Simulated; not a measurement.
# RbZn4Si3, r2SCAN: a self-consistent calculation at fixed positions

Program: an electronic-structure code (development build), plane waves with its own PAW datasets. The cell is a crystal's, with a point defect. It was generated, and needn't be a real material.

## Input

Lengths are in Å, energies in eV and positions fractional. Keys for the starting density, mixing and convergence are left out.

```yaml
crystal:
  lattice:
    - [3.990711, -0.004851, 0.008426]
    - [-0.004851, 4.007972, -0.017197]
    - [0.020916, -0.04269, 9.918495]
  atoms:
    - { symbol: Rb, position: [0.037276, 0.020462, 0.49589] }
    - { symbol: Zn, position: [0.971239, 0.465354, 0.149167] }
    - { symbol: Si, position: [0.489883, 0.971911, 0.158506] }
    - { symbol: Zn, position: [0.901215, 0.477036, 0.856784] }
    - { symbol: Zn, position: [0.504159, 0.947999, 0.824313] }
    - { symbol: Si, position: [0.519096, 0.472533, 0.313921] }
    - { symbol: Zn, position: [0.437704, 0.395421, 0.753627] }
    - { symbol: Si, position: [0.984661, 0.972398, 0.013858] }
kpoints:
  mp_grid: { grid: [5, 5, 2], shift: [0.0, 0.5, 0.5] }
magnetization:
  spin_polarized: false
scf:
  occupations: { method: fermi_dirac }
  lower_state_search: "off"
hamiltonian:
  pseudopotentials: { kind: paw }
  xc: r2scan
basis:
  ecutwfc: 500
```

## Result

- Free energy: -18494.4500 eV per cell, -2311.8062 eV per atom (its zero depends on the PAW datasets)
- Energy extrapolated to zero smearing: -18494.4073 eV per cell
- Valence electrons: 69
- k-points at the start of the run: 25
- Spin: not polarised

Electrons near each atom are the smooth valence density's integral over a sphere (radii in Å: Rb 1.40, Zn 1.40, Si 1.40). The spheres may overlap, only waves up to 11 Å⁻¹ are summed, and the values aren't ionic charges.

| Atom | Electrons |
|---|---|
| Rb 1 | 7.50 |
| Zn 2 | 11.51 |
| Si 3 | 3.32 |
| Zn 4 | 11.66 |
| Zn 5 | 11.83 |
| Si 6 | 3.28 |
| Zn 7 | 11.99 |
| Si 8 | 3.58 |

Long-wave Fourier components of the smooth valence density, as its integral over the cell times exp(-iG·r), in electrons:

| h k l | d, Å | Re | Im |
|---|---|---|---|
| 0 0 1 | 9.918 | 15.3 | 14.8 |
| 0 0 2 | 4.959 | -15.9 | 8.53 |
| 0 1 0 | 4.008 | -10.1 | -6.68 |
| 1 0 0 | 3.991 | 2.30 | 2.93 |
| 0 1 -1 | 3.727 | -11.7 | -0.15 |
| 1 0 1 | 3.708 | 2.70 | -10.0 |
| 0 1 1 | 3.705 | -6.75 | 1.01 |
| 1 0 -1 | 3.697 | 1.66 | 21.3 |
| 0 0 3 | 3.306 | -29.1 | -10.1 |
| 0 1 -2 | 3.130 | 14.4 | 0.27 |
| 1 0 2 | 3.115 | 12.1 | -7.81 |
| 0 1 2 | 3.104 | 10.1 | 8.12 |
| 1 0 -2 | 3.103 | 19.0 | 8.94 |
| 1 -1 0 | 2.831 | -10.5 | -3.44 |

This state isn't known to be the ground state.
